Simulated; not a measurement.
# CaCN2, PBE: a self-consistent calculation at fixed positions

Program: an electronic-structure code (development build), plane waves with its own PAW datasets. The cell matches entry 1010503 of the Crystallography Open Database, at 0.996 times its volume per atom.

## Input

Lengths are in Å, energies in eV and positions fractional. Keys for the starting density, mixing and convergence are left out.

```yaml
crystal:
  lattice:
    - [1.421692, -3.533889, 0.0]
    - [0.0, 2.052919, -3.208599]
    - [3.681245, 3.533889, 0.0]
  atoms:
    - { symbol: Ca, position: [0.0, 0.0, 0.0] }
    - { symbol: C, position: [0.5, 0.5, 0.5] }
    - { symbol: "N", position: [0.37, 0.63, 0.11] }
    - { symbol: "N", position: [0.63, 0.37, 0.89] }
kpoints:
  mp_grid: { grid: [6, 6, 4], shift: [0.5, 0.5, 0.5] }
magnetization:
  spin_polarized: false
scf:
  occupations: { method: fermi_dirac }
  lower_state_search: "off"
hamiltonian:
  pseudopotentials: { kind: paw }
  xc: pbe
basis:
  ecutwfc: 420
```

## Result

- Free energy: -2829.3106 eV per cell, -707.3277 eV per atom (its zero depends on the PAW datasets)
- Energy extrapolated to zero smearing: -2829.3004 eV per cell
- Valence electrons: 24
- k-points at the start of the run: 42
- Spin: not polarised

Electrons near each atom are the smooth valence density's integral over a sphere (radii in Å: Ca 1.40, C 1.06, N 1.02). The spheres may overlap, only waves up to 11 Å⁻¹ are summed, and the values aren't ionic charges.

| Atom | Electrons |
|---|---|
| Ca 1 | 8.95 |
| C 2 | 3.21 |
| N 3 | 4.58 |
| N 4 | 4.58 |

Long-wave Fourier components of the smooth valence density, as its integral over the cell times exp(-iG·r), in electrons:

| h k l | d, Å | Re | Im |
|---|---|---|---|
| 0 0 1 | 4.605 | 11.1 | 0.00 |
| 1 0 0 | 3.209 | -1.16 | 0.00 |
| 0 1 0 | 3.209 | -1.16 | 0.00 |
| 1 -1 -1 | 3.209 | -1.16 | 0.00 |
| 1 0 -1 | 2.977 | 7.35 | 0.00 |
| 0 1 1 | 2.977 | 7.35 | 0.00 |
| 1 -1 0 | 2.977 | 7.35 | 0.00 |
| 0 1 -1 | 2.385 | 0.88 | 0.00 |
| 1 0 1 | 2.385 | 0.88 | 0.00 |
| 1 -1 -2 | 2.385 | 0.88 | 0.00 |
| 0 0 2 | 2.302 | 6.84 | 0.00 |
| 1 0 -2 | 2.118 | 5.42 | 0.00 |
| 1 -1 1 | 2.118 | 5.42 | 0.00 |
| 0 1 2 | 2.118 | 5.42 | 0.00 |

This state isn't known to be the ground state.
